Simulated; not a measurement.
# SeTl, HSE06: a self-consistent calculation at fixed positions

Program: an electronic-structure code (development build), plane waves with its own PAW datasets. The cell is a known structure type with other elements put in, at an estimated volume. It was generated, and needn't be a real material.

## Input

Lengths are in Å, energies in eV and positions fractional. Keys for the starting density, mixing and convergence are left out.

```yaml
crystal:
  lattice:
    - [0.0, 2.920378, 2.920378]
    - [2.920378, 0.0, 2.920378]
    - [2.920378, 2.920378, 0.0]
  atoms:
    - { symbol: Se, position: [0.5, 0.5, 0.5] }
    - { symbol: Tl, position: [0.0, 0.0, 0.0] }
kpoints:
  mp_grid: { grid: [3, 3, 3], shift: [0, 0, 0] }
magnetization:
  spin_polarized: false
scf:
  occupations: { method: fermi_dirac, width: 0.0575 }
hamiltonian:
  pseudopotentials: { kind: paw }
  xc: hse06
basis:
  ecutwfc: 420
```

## Result

The hybrid ran on the mesh above. Its free energy and density were then corrected to a 5×5×5 mesh, by adding the change that a PBE run showed between the two meshes.

- Free energy: -16918.5264 eV per cell, -8459.2632 eV per atom (its zero depends on the PAW datasets)
- Valence electrons: 29
- k-points at the start of the run: 4
- Spin: not polarised

Electrons near each atom are the smooth valence density's integral over a sphere (radii in Å: Se 1.40, Tl 1.40). The spheres may overlap, only waves up to 11 Å⁻¹ are summed, and the values aren't ionic charges.

| Atom | Electrons |
|---|---|
| Se 1 | 15.00 |
| Tl 2 | 11.25 |

Long-wave Fourier components of the smooth valence density, as the integral over the cell of the density times exp(-iG·r), in electrons:

| h k l | d, Å | Re | Im |
|---|---|---|---|
| 0 0 1 | 3.372 | -3.95 | 0.00 |
| 0 1 0 | 3.372 | -3.95 | 0.00 |
| 1 0 0 | 3.372 | -3.95 | 0.00 |
| 1 1 1 | 3.372 | -3.95 | 0.00 |
| 0 1 1 | 2.920 | 17.4 | 0.00 |
| 1 0 1 | 2.920 | 17.4 | 0.00 |
| 1 1 0 | 2.920 | 17.4 | 0.00 |
| 0 1 -1 | 2.065 | 12.1 | 0.00 |
| 1 0 -1 | 2.065 | 12.1 | 0.00 |
| 1 1 2 | 2.065 | 12.1 | 0.00 |
| 1 -1 0 | 2.065 | 12.1 | 0.00 |
| 1 2 1 | 2.065 | 12.1 | 0.00 |
| 2 1 1 | 2.065 | 12.1 | 0.00 |
| 1 1 -1 | 1.761 | -3.81 | 0.00 |

This state isn't known to be the ground state.
